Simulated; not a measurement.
# EuCl6LiCs2, PBE: a self-consistent calculation at fixed positions

Program: an electronic-structure code (development build), plane waves with its own PAW datasets. The cell is a known structure type with other elements put in, at an estimated volume. It was generated, and needn't be a real material.

## Input

Lengths are in Å, energies in eV and positions fractional. Keys for the starting density, mixing and convergence are left out.

```yaml
crystal:
  lattice:
    - [0.0, 5.27162746, 5.27162746]
    - [5.27162746, 0.0, 5.27162746]
    - [5.27162746, 5.27162746, 0.0]
  atoms:
    - { symbol: Eu, position: [0.0, 0.0, 0.0] }
    - { symbol: Cl, position: [0.74954, 0.25046, 0.25046] }
    - { symbol: Cl, position: [0.25046, 0.74954, 0.25046] }
    - { symbol: Cl, position: [0.25046, 0.74954, 0.74954] }
    - { symbol: Cl, position: [0.74954, 0.25046, 0.74954] }
    - { symbol: Cl, position: [0.25046, 0.25046, 0.74954] }
    - { symbol: Cl, position: [0.74954, 0.74954, 0.25046] }
    - { symbol: Li, position: [0.5, 0.5, 0.5] }
    - { symbol: Cs, position: [0.25, 0.25, 0.25] }
    - { symbol: Cs, position: [0.75, 0.75, 0.75] }
kpoints:
  mp_grid: { grid: [3, 3, 3], shift: [0.0, 0.0, 0.0] }
magnetization:
  spin_polarized: true
scf:
  occupations: { method: fermi_dirac, width: 0.0517 }
hamiltonian:
  pseudopotentials: { kind: paw }
  xc: pbe
basis:
  ecutwfc: 420
```

## Result

- Free energy: -26809.5868 eV per cell, -2680.9587 eV per atom (its zero depends on the PAW datasets)
- Energy extrapolated to zero smearing: -26809.5490 eV per cell
- Valence electrons: 80
- k-points at the start of the run: 4
- Spin: collinear
- Total spin moment of the cell: about 6.0 μB

Electrons near each atom are the smooth valence density's integral over a sphere (radii in Å: Eu 1.40, Cl 1.28, Li 1.40, Cs 1.40). The spheres may overlap, only waves up to 11 Å⁻¹ are summed, and the values aren't ionic charges. The spin moments are the program's own, from other spheres that don't overlap.

| Atom | Electrons | Spin moment, μB |
|---|---|---|
| Eu 1 | 14.76 | 6.14 |
| Cl 2 | 6.24 | -0.04 |
| Cl 3 | 6.24 | -0.04 |
| Cl 4 | 6.24 | -0.04 |
| Cl 5 | 6.24 | -0.04 |
| Cl 6 | 6.24 | -0.04 |
| Cl 7 | 6.24 | -0.04 |
| Li 8 | 2.50 | 0.00 |
| Cs 9 | 6.68 | 0.00 |
| Cs 10 | 6.68 | 0.00 |

Long-wave Fourier components of the smooth valence density, as its integral over the cell times exp(-iG·r), in electrons:

| h k l | d, Å | Re | Im |
|---|---|---|---|
| 0 0 1 | 6.087 | 11.7 | 0.00 |
| 0 1 0 | 6.087 | 11.7 | 0.00 |
| 1 0 0 | 6.087 | 11.7 | 0.00 |
| 1 1 1 | 6.087 | 11.7 | 0.00 |
| 0 1 1 | 5.272 | 15.1 | 0.00 |
| 1 0 1 | 5.272 | 15.1 | 0.00 |
| 1 1 0 | 5.272 | 15.1 | 0.00 |
| 0 1 -1 | 3.728 | 12.7 | 0.00 |
| 1 0 -1 | 3.728 | 12.7 | 0.00 |
| 1 1 2 | 3.728 | 12.7 | 0.00 |
| 1 2 1 | 3.728 | 12.7 | 0.00 |
| 1 -1 0 | 3.728 | 12.7 | 0.00 |
| 2 1 1 | 3.728 | 12.7 | 0.00 |
| 0 1 2 | 3.179 | 8.24 | 0.00 |

This state isn't known to be the ground state.
